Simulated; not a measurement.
# Ni2As2, HSE06: a self-consistent calculation at fixed positions

Program: an electronic-structure code (development build), plane waves with its own PAW datasets. The cell matches entry 1011052 of the Crystallography Open Database, at 1.014 times its volume per atom.

## Input

Lengths are in Å, energies in eV and positions fractional. Keys for the starting density, mixing and convergence are left out.

```yaml
crystal:
  lattice:
    - [3.58698004, 0.0, 0.0]
    - [-1.79349002, 3.10641514, 0.0]
    - [0.0, 0.0, 5.1242572]
  atoms:
    - { symbol: Ni, position: [0.0, 0.0, 0.0], spin: 2.0 }
    - { symbol: Ni, position: [0.0, 0.0, 0.5], spin: -2.0 }
    - { symbol: As, position: [0.3333, 0.6667, 0.25] }
    - { symbol: As, position: [0.6666, 0.3333, 0.75] }
kpoints:
  mp_grid: { grid: [4, 4, 2], shift: [0, 0, 0] }
magnetization:
  spin_polarized: true
scf:
  occupations: { method: fermi_dirac }
hamiltonian:
  pseudopotentials: { kind: paw }
  xc: hse06
basis:
  ecutwfc: 420
```

## Result

The hybrid ran on the mesh above. Its free energy and density were then corrected to a 6×6×4 mesh, by adding the change that a PBE run showed between the two meshes.

- Free energy: -21391.1954 eV per cell, -5347.7989 eV per atom (its zero depends on the PAW datasets)
- Valence electrons: 66
- k-points at the start of the run: 14
- Spin: collinear
- Total spin moment of the cell: about 0.0 μB

Electrons near each atom are the smooth valence density's integral over a sphere (radii in Å: Ni 1.38, As 1.40). The spheres may overlap, only waves up to 11 Å⁻¹ are summed, and the values aren't ionic charges. The spin moments are the program's own, from other spheres that don't overlap.

| Atom | Electrons | Spin moment, μB |
|---|---|---|
| Ni 1 | 18.09 | 0.22 |
| Ni 2 | 18.09 | -0.22 |
| As 3 | 14.23 | 0.00 |
| As 4 | 14.23 | 0.00 |

Long-wave Fourier components of the smooth valence density, as its integral over the cell times exp(-iG·r), in electrons:

| h k l | d, Å | Re | Im |
|---|---|---|---|
| 1 0 0 | 3.106 | 17.5 | 0.00 |
| 1 -1 0 | 3.106 | 17.5 | 0.00 |
| 0 1 0 | 3.106 | 17.5 | 0.00 |
| 1 0 1 | 2.656 | -15.9 | 0.00 |
| 1 0 -1 | 2.656 | 15.9 | 0.00 |
| 1 -1 1 | 2.656 | 15.9 | 0.00 |
| 1 -1 -1 | 2.656 | -15.9 | 0.00 |
| 0 1 1 | 2.656 | 15.9 | 0.00 |
| 0 1 -1 | 2.656 | -15.9 | 0.00 |
| 0 0 2 | 2.562 | 7.24 | 0.00 |
| 1 0 2 | 1.977 | 27.8 | 0.00 |
| 1 0 -2 | 1.977 | 27.8 | 0.00 |
| 1 -1 2 | 1.977 | 27.8 | 0.00 |
| 1 -1 -2 | 1.977 | 27.8 | 0.00 |

This state isn't known to be the ground state.
